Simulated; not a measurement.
# V2Pb2O6, r2SCAN: a self-consistent calculation at fixed positions

Program: an electronic-structure code (development build), plane waves with its own PAW datasets. The cell matches entry 4000425 of the Crystallography Open Database, at 1.026 times its volume per atom.

## Input

Lengths are in Å, energies in eV and positions fractional. Keys for the starting density, mixing and convergence are left out.

```yaml
crystal:
  lattice:
    - [3.83218369, 0.0, 4.70979263]
    - [0.0, 3.83218369, 0.0]
    - [3.83218369, 0.0, -4.70979263]
  atoms:
    - { symbol: V, position: [0.0, 0.0, 0.0] }
    - { symbol: V, position: [0.5, 0.0, 0.5] }
    - { symbol: Pb, position: [0.0354, 0.5, 0.4646] }
    - { symbol: Pb, position: [0.5354, 0.5, 0.9646] }
    - { symbol: O, position: [0.1903, 0.0, 0.3097] }
    - { symbol: O, position: [0.6903, 0.0, 0.8097] }
    - { symbol: O, position: [0.4403, 0.5, 0.5597] }
    - { symbol: O, position: [0.9403, 0.5, 0.0597] }
    - { symbol: O, position: [0.179, 0.0, 0.821] }
    - { symbol: O, position: [0.679, 0.0, 0.321] }
kpoints:
  mp_grid: { grid: [3, 5, 3], shift: [0.0, 0.0, 0.0] }
magnetization:
  spin_polarized: true
scf:
  occupations: { method: gaussian, width: 0.2127 }
hamiltonian:
  pseudopotentials: { kind: paw }
  xc: r2scan
basis:
  ecutwfc: 500
```

## Result

- Free energy: -33092.9131 eV per cell, -3309.2913 eV per atom (its zero depends on the PAW datasets)
- Energy extrapolated to zero smearing: -33092.9128 eV per cell
- Valence electrons: 90
- k-points at the start of the run: 23 (the crystal's symmetry wasn't imposed)
- Spin: collinear
- Total spin moment of the cell: about 0.0 μB

Electrons near each atom are the smooth valence density's integral over a sphere (radii in Å: V 1.40, Pb 1.40, O 0.95). The spheres may overlap, only waves up to 11 Å⁻¹ are summed, and the values aren't ionic charges. The spin moments are the program's own, from other spheres that don't overlap.

| Atom | Electrons | Spin moment, μB |
|---|---|---|
| V 1 | 13.24 | -0.73 |
| V 2 | 13.24 | 0.73 |
| Pb 3 | 11.89 | 0.00 |
| Pb 4 | 11.89 | 0.00 |
| O 5 | 5.73 | 0.00 |
| O 6 | 5.73 | 0.00 |
| O 7 | 5.73 | 0.01 |
| O 8 | 5.73 | -0.01 |
| O 9 | 5.69 | 0.09 |
| O 10 | 5.69 | -0.09 |

Long-wave Fourier components of the smooth valence density, as its integral over the cell times exp(-iG·r), in electrons:

| h k l | d, Å | Re | Im |
|---|---|---|---|
| 1 0 -1 | 4.710 | 11.1 | 15.1 |
| 0 1 0 | 3.832 | 10.5 | 0.00 |
| 1 0 1 | 3.832 | 10.5 | 0.00 |
| 0 0 2 | 2.973 | 24.1 | 13.3 |
| 1 1 -1 | 2.973 | 24.1 | -13.3 |
| 1 -1 -1 | 2.973 | 24.1 | -13.3 |
| 2 0 0 | 2.973 | 24.1 | -13.3 |
| 1 1 1 | 2.710 | 20.0 | 0.00 |
| 1 -1 1 | 2.710 | 20.0 | 0.00 |
| 2 0 -2 | 2.355 | 20.2 | 13.5 |
| 0 1 2 | 2.349 | -12.1 | 11.2 |
| 0 1 -2 | 2.349 | -12.1 | -11.2 |
| 2 1 0 | 2.349 | -12.1 | -11.2 |
| 2 -1 0 | 2.349 | -12.1 | -11.2 |

This state isn't known to be the ground state.
